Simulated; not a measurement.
# KZn4P3, a composed functional: a self-consistent calculation at fixed positions

Program: an electronic-structure code (development build), plane waves with its own PAW datasets. The cell is strained, with displaced atoms. It was generated, and needn't be a real material.

## Input

Lengths are in Å, energies in eV and positions fractional. Keys for the starting density, mixing and convergence are left out.

```yaml
crystal:
  lattice:
    - [4.157776, 0.007299, 0.001163]
    - [-2.072567, 3.606745, 0.008852]
    - [-0.000939, -2.376245, 11.697331]
  atoms:
    - { symbol: K, position: [0.443827, 0.997147, 0.508802] }
    - { symbol: Zn, position: [0.333985, 0.581132, 0.904777] }
    - { symbol: Zn, position: [0.696698, 0.392663, 0.075731] }
    - { symbol: Zn, position: [0.221332, 0.313124, 0.289348] }
    - { symbol: Zn, position: [0.873791, 0.799249, 0.732181] }
    - { symbol: P, position: [0.258951, 0.474774, 0.702199] }
    - { symbol: P, position: [0.734507, 0.488989, 0.276699] }
    - { symbol: P, position: [0.97779, 0.933924, 0.990661] }
kpoints:
  mp_grid: { grid: [5, 5, 2], shift: [0.5, 0.0, 0.5] }
magnetization:
  spin_polarized: false
scf:
  occupations: { method: gaussian, width: 0.2937 }
  lower_state_search: "off"
hamiltonian:
  pseudopotentials: { kind: paw }
  xc:
    exchange: { pbe: { weight: 1.0, kappa: 1.199, mu: 0.1906 } }
    correlation: pbesol
basis:
  ecutwfc: 420
```

## Result

- Free energy: -17058.7245 eV per cell, -2132.3406 eV per atom (its zero depends on the PAW datasets)
- Energy extrapolated to zero smearing: -17058.7189 eV per cell
- Valence electrons: 72
- k-points at the start of the run: 25
- Spin: not polarised

Electrons near each atom are the smooth valence density's integral over a sphere (radii in Å: K 1.40, Zn 1.40, P 1.39). The spheres may overlap, only waves up to 11 Å⁻¹ are summed, and the values aren't ionic charges.

| Atom | Electrons |
|---|---|
| K 1 | 7.84 |
| Zn 2 | 11.22 |
| Zn 3 | 11.23 |
| Zn 4 | 11.63 |
| Zn 5 | 11.32 |
| P 6 | 4.65 |
| P 7 | 4.97 |
| P 8 | 4.48 |

Long-wave Fourier components of the smooth valence density, as the integral over the cell of the density times exp(-iG·r), in electrons:

| h k l | d, Å | Re | Im |
|---|---|---|---|
| 0 0 1 | 11.704 | 9.85 | 2.11 |
| 0 0 2 | 5.852 | -5.60 | 2.63 |
| 0 0 3 | 3.901 | 9.24 | 0.14 |
| 1 0 0 | 3.591 | -2.99 | -3.36 |
| 0 1 -1 | 3.590 | 7.08 | -4.68 |
| 1 -1 0 | 3.580 | 10.5 | -1.33 |
| 0 1 0 | 3.540 | -12.7 | -0.35 |
| 1 0 -1 | 3.533 | 2.17 | 1.73 |
| 1 -1 1 | 3.523 | -2.53 | 2.48 |
| 1 0 1 | 3.341 | -1.94 | 8.54 |
| 0 1 -2 | 3.333 | 8.01 | 2.38 |
| 1 -1 -1 | 3.331 | 6.36 | -2.23 |
| 0 1 1 | 3.218 | -35.1 | 5.80 |
| 1 0 -2 | 3.206 | -30.1 | 3.29 |

This state isn't known to be the ground state.
